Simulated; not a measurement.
# Ge4Ce2Ag3Tl, PBE: a self-consistent calculation at fixed positions

Program: an electronic-structure code (development build), plane waves with its own PAW datasets. The cell is a crystal's, with a point defect. It was generated, and needn't be a real material.

## Input

Lengths are in Å, energies in eV and positions fractional. Keys for the starting density, mixing and convergence are left out.

```yaml
crystal:
  lattice:
    - [-2.161314, 2.088026, 5.395395]
    - [4.268616, -0.015259, -0.015176]
    - [-0.030517, 8.486884, -0.064734]
  atoms:
    - { symbol: Ge, position: [0.767886, 0.452583, 0.320883] }
    - { symbol: Ge, position: [0.759835, 0.38799, 0.804861] }
    - { symbol: Ge, position: [0.201736, 0.591885, 0.215068] }
    - { symbol: Ge, position: [0.293652, 0.601715, 0.673631] }
    - { symbol: Ce, position: [0.967045, 0.955532, 0.018533] }
    - { symbol: Ce, position: [0.988195, 0.966042, 0.483163] }
    - { symbol: Ag, position: [0.521588, 0.222309, 0.643686] }
    - { symbol: Ag, position: [0.522491, 0.198418, 0.13423] }
    - { symbol: Tl, position: [0.513572, 0.740119, 0.850983] }
    - { symbol: Ag, position: [0.512677, 0.779597, 0.37693] }
kpoints:
  mp_grid: { grid: [4, 5, 3], shift: [0.5, 0.0, 0.5] }
magnetization:
  spin_polarized: false
scf:
  occupations: { method: fermi_dirac }
  lower_state_search: "off"
hamiltonian:
  pseudopotentials: { kind: paw }
  xc: pbe
basis:
  ecutwfc: 420
```

## Result

- Free energy: -64545.5686 eV per cell, -6454.5569 eV per atom (its zero depends on the PAW datasets)
- Energy extrapolated to zero smearing: -64545.3224 eV per cell
- Valence electrons: 150
- k-points at the start of the run: 30
- Spin: not polarised

Electrons near each atom are the smooth valence density's integral over a sphere (radii in Å: Ge 1.40, Ce 1.40, Ag 1.40, Tl 1.40). The spheres may overlap, only waves up to 11 Å⁻¹ are summed, and the values aren't ionic charges.

| Atom | Electrons |
|---|---|
| Ge 1 | 13.39 |
| Ge 2 | 13.39 |
| Ge 3 | 13.16 |
| Ge 4 | 13.43 |
| Ce 5 | 9.34 |
| Ce 6 | 9.39 |
| Ag 7 | 18.59 |
| Ag 8 | 18.30 |
| Tl 9 | 11.80 |
| Ag 10 | 18.44 |

Long-wave Fourier components of the smooth valence density, as its integral over the cell times exp(-iG·r), in electrons:

| h k l | d, Å | Re | Im |
|---|---|---|---|
| 0 0 1 | 7.940 | -9.43 | -5.33 |
| 1 0 1 | 5.451 | 5.70 | -3.79 |
| 1 0 0 | 5.403 | -40.0 | 10.1 |
| 1 -1 0 | 3.980 | -22.9 | -6.10 |
| 0 0 2 | 3.970 | -26.4 | -4.19 |
| 0 1 0 | 3.960 | -14.9 | 0.25 |
| 1 0 2 | 3.929 | -9.05 | 9.28 |
| 1 0 -1 | 3.876 | 7.21 | 7.27 |
| 1 -1 1 | 3.766 | -0.03 | -2.89 |
| 0 1 1 | 3.736 | 11.0 | -10.2 |
| 1 -1 -1 | 3.381 | -1.01 | -9.81 |
| 0 1 -1 | 3.379 | -5.16 | -5.40 |
| 1 -1 2 | 3.020 | 5.80 | 9.35 |
| 0 1 2 | 2.998 | 1.28 | -3.12 |

This state isn't known to be the ground state.
